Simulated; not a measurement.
# NiMn3N, r2SCANh: a self-consistent calculation at fixed positions

Program: an electronic-structure code (development build), plane waves with its own PAW datasets. The cell is strained, with displaced atoms. It was generated, and needn't be a real material.

## Input

Lengths are in Å, energies in eV and positions fractional. Keys for the starting density, mixing and convergence are left out.

```yaml
crystal:
  lattice:
    - [3.828861, 0.012935, 0.032197]
    - [0.012935, 3.842924, 0.031056]
    - [0.032197, 0.031056, 3.856837]
  atoms:
    - { symbol: Ni, position: [0.980419, 0.01827, 0.916304], spin: 2.0 }
    - { symbol: Mn, position: [0.981648, 0.480148, 0.51969], spin: 4.5 }
    - { symbol: Mn, position: [0.447047, 0.043044, 0.476507], spin: 4.5 }
    - { symbol: Mn, position: [0.500222, 0.60113, 0.011777], spin: 4.5 }
    - { symbol: "N", position: [0.560833, 0.466478, 0.49507] }
kpoints:
  mp_grid: { grid: [3, 3, 3], shift: [0, 0, 0] }
magnetization:
  spin_polarized: true
scf:
  occupations: { method: fermi_dirac }
hamiltonian:
  pseudopotentials: { kind: paw }
  xc: r2scanh
basis:
  ecutwfc: 500
```

## Result

The hybrid ran on the mesh above. Its free energy and density were then corrected to a 5×5×5 mesh, by adding the change that an r2SCAN run showed between the two meshes.

- Free energy: -17937.9546 eV per cell, -3587.5909 eV per atom (its zero depends on the PAW datasets)
- Valence electrons: 68
- k-points at the start of the run: 14
- Spin: collinear
- Total spin moment of the cell: about 3.9 μB

Electrons near each atom are the smooth valence density's integral over a sphere (radii in Å: Ni 1.38, Mn 1.40, N 1.02). The spheres may overlap, only waves up to 11 Å⁻¹ are summed, and the values aren't ionic charges. The spin moments are the program's own, from other spheres that don't overlap.

| Atom | Electrons | Spin moment, μB |
|---|---|---|
| Ni 1 | 17.85 | 0.43 |
| Mn 2 | 15.57 | 2.56 |
| Mn 3 | 15.29 | -2.77 |
| Mn 4 | 14.79 | 3.34 |
| N 5 | 5.59 | -0.05 |

Long-wave Fourier components of the smooth valence density, as the integral over the cell of the density times exp(-iG·r), in electrons:

| h k l | d, Å | Re | Im |
|---|---|---|---|
| 0 0 1 | 3.856 | -2.44 | 6.36 |
| 0 1 0 | 3.842 | 1.38 | -0.19 |
| 1 0 0 | 3.828 | 0.24 | 0.85 |
| 0 1 1 | 2.744 | 7.67 | 13.7 |
| 1 0 1 | 2.740 | 2.48 | 12.1 |
| 1 1 0 | 2.721 | 4.67 | -9.18 |
| 1 -1 0 | 2.703 | 5.28 | 1.53 |
| 0 1 -1 | 2.700 | 5.78 | 4.34 |
| 1 0 -1 | 2.694 | 5.17 | -7.64 |
| 1 1 1 | 2.248 | 30.2 | 3.46 |
| 1 -1 1 | 2.214 | 27.3 | 18.2 |
| 1 -1 -1 | 2.213 | 30.7 | 8.23 |
| 1 1 -1 | 2.199 | 30.1 | -7.24 |
| 0 0 2 | 1.928 | 28.1 | 8.24 |

This state isn't known to be the ground state. The atoms' spin moments are those before the correction to the finer mesh.
